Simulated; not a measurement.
# Rh8Sn4Fe4, r2SCAN: a self-consistent calculation at fixed positions

Program: an electronic-structure code (development build), plane waves with its own PAW datasets. The cell is a known structure type with other elements put in, at an estimated volume. It was generated, and needn't be a real material.

## Input

Lengths are in Å, energies in eV and positions fractional. Keys for the starting density, mixing and convergence are left out.

```yaml
crystal:
  lattice:
    - [5.74235713, 0.0, 0.0]
    - [0.0, 5.74235713, 0.0]
    - [0.0, 0.0, 7.28764566]
  atoms:
    - { symbol: Rh, position: [0.0, 0.5, 0.0] }
    - { symbol: Rh, position: [0.0, 0.5, 0.5] }
    - { symbol: Rh, position: [0.5, 0.0, 0.0] }
    - { symbol: Rh, position: [0.5, 0.0, 0.5] }
    - { symbol: Sn, position: [0.25, 0.25, 0.25] }
    - { symbol: Sn, position: [0.25, 0.75, 0.75] }
    - { symbol: Sn, position: [0.75, 0.75, 0.25] }
    - { symbol: Sn, position: [0.75, 0.25, 0.75] }
    - { symbol: Fe, position: [0.25, 0.25, 0.75] }
    - { symbol: Fe, position: [0.25, 0.75, 0.25] }
    - { symbol: Fe, position: [0.75, 0.75, 0.75] }
    - { symbol: Fe, position: [0.75, 0.25, 0.25] }
    - { symbol: Rh, position: [0.0, 0.0, 0.0] }
    - { symbol: Rh, position: [0.5, 0.5, 0.5] }
    - { symbol: Rh, position: [0.5, 0.5, 0.0] }
    - { symbol: Rh, position: [0.0, 0.0, 0.5] }
kpoints:
  mp_grid: { grid: [3, 3, 3], shift: [0.0, 0.0, 0.5] }
magnetization:
  spin_polarized: false
scf:
  occupations: { method: methfessel_paxton, width: 0.0168 }
  lower_state_search: "off"
hamiltonian:
  pseudopotentials: { kind: paw }
  xc: r2scan
basis:
  ecutwfc: 500
```

## Result

- Free energy: -93419.3519 eV per cell, -5838.7095 eV per atom (its zero depends on the PAW datasets)
- Energy extrapolated to zero smearing: -93419.3516 eV per cell
- Valence electrons: 256
- k-points at the start of the run: 6
- Spin: not polarised

Electrons near each atom are the smooth valence density's integral over a sphere (radii in Å: Rh 1.40, Sn 1.40, Fe 1.40). The spheres may overlap, only waves up to 11 Å⁻¹ are summed, and the values aren't ionic charges.

| Atom | Electrons |
|---|---|
| Rh 1 | 16.36 |
| Rh 2 | 16.36 |
| Rh 3 | 16.36 |
| Rh 4 | 16.36 |
| Sn 5 | 12.48 |
| Sn 6 | 12.48 |
| Sn 7 | 12.48 |
| Sn 8 | 12.48 |
| Fe 9 | 15.58 |
| Fe 10 | 15.58 |
| Fe 11 | 15.58 |
| Fe 12 | 15.58 |
| Rh 13 | 16.36 |
| Rh 14 | 16.36 |
| Rh 15 | 16.36 |
| Rh 16 | 16.36 |

Long-wave Fourier components of the smooth valence density, as its integral over the cell times exp(-iG·r), in electrons:

| h k l | d, Å | Re | Im |
|---|---|---|---|
| 0 0 2 | 3.644 | 10.4 | 0.00 |
| 1 1 1 | 3.547 | 0.00 | -12.8 |
| 1 1 -1 | 3.547 | 0.00 | 12.8 |
| 1 -1 1 | 3.547 | 0.00 | 12.8 |
| 1 -1 -1 | 3.547 | 0.00 | -12.8 |
| 0 2 0 | 2.871 | 6.65 | 0.00 |
| 2 0 0 | 2.871 | 6.65 | 0.00 |
| 0 2 2 | 2.255 | 125 | 0.00 |
| 0 2 -2 | 2.255 | 125 | 0.00 |
| 2 0 2 | 2.255 | 125 | 0.00 |
| 2 0 -2 | 2.255 | 125 | 0.00 |
| 1 1 3 | 2.085 | 0.00 | 12.9 |
| 1 1 -3 | 2.085 | 0.00 | -12.9 |

This state isn't known to be the ground state.
